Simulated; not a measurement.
# Hg10Mn4, BLYP +U: a self-consistent calculation at fixed positions

Program: an electronic-structure code (development build), plane waves with its own PAW datasets. The cell is a known structure type with other elements put in, at an estimated volume. It was generated, and needn't be a real material.

## Input

Lengths are in Å, energies in eV and positions fractional. Keys for the starting density, mixing and convergence are left out.

```yaml
crystal:
  lattice:
    - [10.001818, 0.0, 0.0]
    - [0.0, 4.304222, 0.0]
    - [-0.927911, 0.0, 6.991562]
  atoms:
    - { symbol: Hg, position: [0.4286, 0.0, 0.2858] }
    - { symbol: Hg, position: [0.9286, 0.5, 0.2858] }
    - { symbol: Mn, position: [0.5, 0.5, 0.0], spin: -4.5 }
    - { symbol: Hg, position: [0.5714, 0.0, 0.7143] }
    - { symbol: Hg, position: [0.2143, 0.5, 0.1429] }
    - { symbol: Mn, position: [0.0, 0.0, 0.0], spin: -4.5 }
    - { symbol: Hg, position: [0.2858, 0.0, 0.8571] }
    - { symbol: Hg, position: [0.0714, 0.5, 0.7143] }
    - { symbol: Hg, position: [0.7143, 0.0, 0.1429] }
    - { symbol: Mn, position: [0.6429, 0.5, 0.4286], spin: 4.5 }
    - { symbol: Mn, position: [0.1429, 0.0, 0.4286], spin: -4.5 }
    - { symbol: Hg, position: [0.3571, 0.5, 0.5714] }
    - { symbol: Hg, position: [0.8571, 0.0, 0.5714] }
    - { symbol: Hg, position: [0.7857, 0.5, 0.8571] }
kpoints:
  mp_grid: { grid: [2, 4, 3], shift: [0.0, 0.0, 0.0] }
magnetization:
  spin_polarized: true
scf:
  occupations: { method: fermi_dirac, width: 0.0417 }
hamiltonian:
  pseudopotentials: { kind: paw }
  xc: blyp
  hubbard:
    projectors: all-electron-ortho-atomic
    sites: [{ species: Mn, l: d, u_eff: 1.25 }]
basis:
  ecutwfc: 420
```

## Result

- Free energy: -154025.7781 eV per cell, -11001.8413 eV per atom (its zero depends on the PAW datasets)
- Energy extrapolated to zero smearing: -154025.7515 eV per cell
- Valence electrons: 260
- k-points at the start of the run: 12
- Spin: collinear

Electrons near each atom are the smooth valence density's integral over a sphere (radii in Å: Hg 1.40, Mn 1.40). The spheres may overlap, only waves up to 11 Å⁻¹ are summed, and the values aren't ionic charges. The spin moments are the program's own, from other spheres that don't overlap.

| Atom | Electrons | Spin moment, μB |
|---|---|---|
| Hg 1 | 18.63 | 0.00 |
| Hg 2 | 18.62 | 0.00 |
| Mn 3 | 13.81 | -4.34 |
| Hg 4 | 18.63 | 0.00 |
| Hg 5 | 18.62 | 0.00 |
| Mn 6 | 13.82 | -4.30 |
| Hg 7 | 18.63 | 0.00 |
| Hg 8 | 18.63 | 0.01 |
| Hg 9 | 18.63 | 0.00 |
| Mn 10 | 13.81 | 4.34 |
| Mn 11 | 13.82 | -4.29 |
| Hg 12 | 18.63 | 0.00 |
| Hg 13 | 18.63 | 0.00 |
| Hg 14 | 18.63 | -0.01 |

Long-wave Fourier components of the smooth valence density, as its integral over the cell times exp(-iG·r), in electrons:

| h k l | d, Å | Re | Im |
|---|---|---|---|
| 0 0 1 | 6.992 | -0.90 | 3.78 |
| 2 0 0 | 4.957 | -5.91 | 7.42 |
| 2 0 -1 | 4.321 | -11.2 | -5.45 |
| 0 1 0 | 4.304 | 0.05 | 0.00 |
| 1 1 0 | 3.948 | -10.5 | 5.04 |
| 1 -1 0 | 3.948 | -10.5 | 5.04 |
| 2 0 1 | 3.814 | -4.84 | -6.08 |
| 0 1 1 | 3.665 | 0.01 | -0.02 |
| 0 1 -1 | 3.665 | 0.01 | 0.02 |
| 1 1 -1 | 3.518 | -4.41 | -5.51 |
| 1 -1 -1 | 3.518 | -4.41 | -5.51 |
| 0 0 2 | 3.496 | -9.24 | -4.40 |
| 1 1 1 | 3.363 | -0.51 | -2.38 |
| 1 -1 1 | 3.363 | -0.51 | -2.38 |

A later search on this cell and these settings reached a state 2.5 meV per atom lower, so the state above isn't the ground state.
